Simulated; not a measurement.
# Ge4Ca2Be4, a composed functional: a self-consistent calculation at fixed positions

Program: an electronic-structure code (development build), plane waves with its own PAW datasets. The cell is strained, with displaced atoms. It was generated, and needn't be a real material.

## Input

Lengths are in Å, energies in eV and positions fractional. Keys for the starting density, mixing and convergence are left out.

```yaml
crystal:
  lattice:
    - [3.960546, -0.010204, 0.018357]
    - [-0.010204, 3.982895, 0.031583]
    - [0.0453, 0.077935, 9.71322]
  atoms:
    - { symbol: Ge, position: [0.233392, 0.280054, 0.375896] }
    - { symbol: Ge, position: [0.750449, 0.715097, 0.6292] }
    - { symbol: Ca, position: [0.240553, 0.242066, 0.739905] }
    - { symbol: Ca, position: [0.707167, 0.717881, 0.256016] }
    - { symbol: Be, position: [0.239258, 0.230142, 0.113602] }
    - { symbol: Be, position: [0.734161, 0.822387, 0.902355] }
    - { symbol: Ge, position: [0.680866, 0.186935, 0.014857] }
    - { symbol: Ge, position: [0.24719, 0.752514, 0.002179] }
    - { symbol: Be, position: [0.710773, 0.228312, 0.507603] }
    - { symbol: Be, position: [0.20785, 0.736744, 0.486274] }
kpoints:
  mp_grid: { grid: [3, 3, 1], shift: [0, 0, 0] }
magnetization:
  spin_polarized: false
scf:
  occupations: { method: fermi_dirac, width: 0.03 }
hamiltonian:
  pseudopotentials: { kind: paw }
  xc: { exchange: pbe, correlation: pbe, exx: { coeff: 0.151 } }
basis:
  ecutwfc: 420
```

## Result

The hybrid ran on the mesh above. Its free energy and density were then corrected to a 5×5×2 mesh, by adding the change that a PBE run showed between the two meshes.

- Free energy: -21188.0954 eV per cell, -2118.8095 eV per atom (its zero depends on the PAW datasets)
- Valence electrons: 84
- k-points at the start of the run: 5
- Spin: not polarised

Electrons near each atom are the smooth valence density's integral over a sphere (radii in Å: Ge 1.40, Ca 1.40, Be 1.31). The spheres may overlap, only waves up to 11 Å⁻¹ are summed, and the values aren't ionic charges.

| Atom | Electrons |
|---|---|
| Ge 1 | 13.27 |
| Ge 2 | 13.18 |
| Ca 3 | 8.50 |
| Ca 4 | 8.57 |
| Be 5 | 2.39 |
| Be 6 | 2.58 |
| Ge 7 | 13.53 |
| Ge 8 | 13.35 |
| Be 9 | 1.98 |
| Be 10 | 2.06 |

Long-wave Fourier components of the smooth valence density, as its integral over the cell times exp(-iG·r), in electrons:

| h k l | d, Å | Re | Im |
|---|---|---|---|
| 0 0 1 | 9.712 | 6.27 | -1.36 |
| 0 0 2 | 4.856 | 10.9 | -2.88 |
| 0 1 0 | 3.982 | -0.44 | 0.57 |
| 1 0 0 | 3.960 | -4.76 | -1.19 |
| 0 1 1 | 3.706 | 3.90 | 2.51 |
| 1 0 1 | 3.679 | -8.32 | 1.07 |
| 0 1 -1 | 3.664 | 11.8 | 0.15 |
| 1 0 -1 | 3.655 | -2.01 | -2.24 |
| 0 0 3 | 3.237 | 34.5 | -3.81 |
| 0 1 2 | 3.104 | 20.5 | 0.15 |
| 1 0 2 | 3.083 | 16.1 | 0.17 |
| 0 1 -2 | 3.055 | -10.3 | 0.81 |
| 1 0 -2 | 3.055 | -21.5 | -2.94 |
| 1 -1 0 | 2.816 | 9.80 | 0.48 |

This state isn't known to be the ground state.
